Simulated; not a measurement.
# Mo6Sn2, a composed functional: a self-consistent calculation at fixed positions

Program: an electronic-structure code (development build), plane waves with its own PAW datasets. The cell is strained, with displaced atoms. It was generated, and needn't be a real material.

## Input

Lengths are in Å, energies in eV and positions fractional. Keys for the starting density, mixing and convergence are left out.

```yaml
crystal:
  lattice:
    - [5.259309, 0.044151, 0.113855]
    - [0.044151, 5.294974, -0.268583]
    - [0.113855, -0.268583, 5.068672]
  atoms:
    - { symbol: Mo, position: [0.248708, 0.995974, 0.499201] }
    - { symbol: Mo, position: [0.503937, 0.737752, 0.97814] }
    - { symbol: Mo, position: [0.71819, 0.009352, 0.496217] }
    - { symbol: Mo, position: [0.508168, 0.25645, 0.003596] }
    - { symbol: Mo, position: [0.983207, 0.49781, 0.738798] }
    - { symbol: Mo, position: [0.006697, 0.497076, 0.240381] }
    - { symbol: Sn, position: [0.992848, 0.005561, 0.991539] }
    - { symbol: Sn, position: [0.48686, 0.48122, 0.51357] }
kpoints:
  mp_grid: { grid: [4, 4, 4], shift: [0.5, 0.5, 0.5] }
magnetization:
  spin_polarized: false
scf:
  occupations: { method: fermi_dirac, width: 0.0486 }
  lower_state_search: "off"
hamiltonian:
  pseudopotentials: { kind: paw }
  xc: { exchange: r2scan, correlation: pbe }
basis:
  ecutwfc: 500
```

## Result

- Free energy: -41876.5669 eV per cell, -5234.5709 eV per atom (its zero depends on the PAW datasets)
- Energy extrapolated to zero smearing: -41876.5474 eV per cell
- Valence electrons: 112
- k-points at the start of the run: 32
- Spin: not polarised

Electrons near each atom are the smooth valence density's integral over a sphere (radii in Å: Mo 1.40, Sn 1.40). The spheres may overlap, only waves up to 11 Å⁻¹ are summed, and the values aren't ionic charges.

| Atom | Electrons |
|---|---|
| Mo 1 | 12.65 |
| Mo 2 | 12.65 |
| Mo 3 | 12.67 |
| Mo 4 | 12.67 |
| Mo 5 | 12.71 |
| Mo 6 | 12.66 |
| Sn 7 | 12.54 |
| Sn 8 | 12.65 |

Long-wave Fourier components of the smooth valence density, as its integral over the cell times exp(-iG·r), in electrons:

| h k l | d, Å | Re | Im |
|---|---|---|---|
| 0 1 0 | 5.273 | -1.29 | -2.52 |
| 1 0 0 | 5.255 | -2.23 | 0.93 |
| 0 0 1 | 5.045 | -0.18 | 2.51 |
| 0 1 -1 | 3.851 | 0.76 | 1.70 |
| 1 1 0 | 3.760 | 0.70 | 1.00 |
| 1 0 1 | 3.725 | 1.02 | 0.65 |
| 1 -1 0 | 3.685 | -1.17 | -0.23 |
| 1 0 -1 | 3.559 | 3.39 | 3.33 |
| 0 1 1 | 3.469 | -1.81 | 0.34 |
| 1 -1 1 | 3.136 | 3.16 | 2.58 |
| 1 1 -1 | 3.077 | -0.09 | -2.63 |
| 1 1 1 | 2.956 | 4.53 | -0.11 |
| 1 -1 -1 | 2.838 | 2.70 | -0.14 |
| 0 2 0 | 2.636 | 27.6 | 0.66 |

This state isn't known to be the ground state.
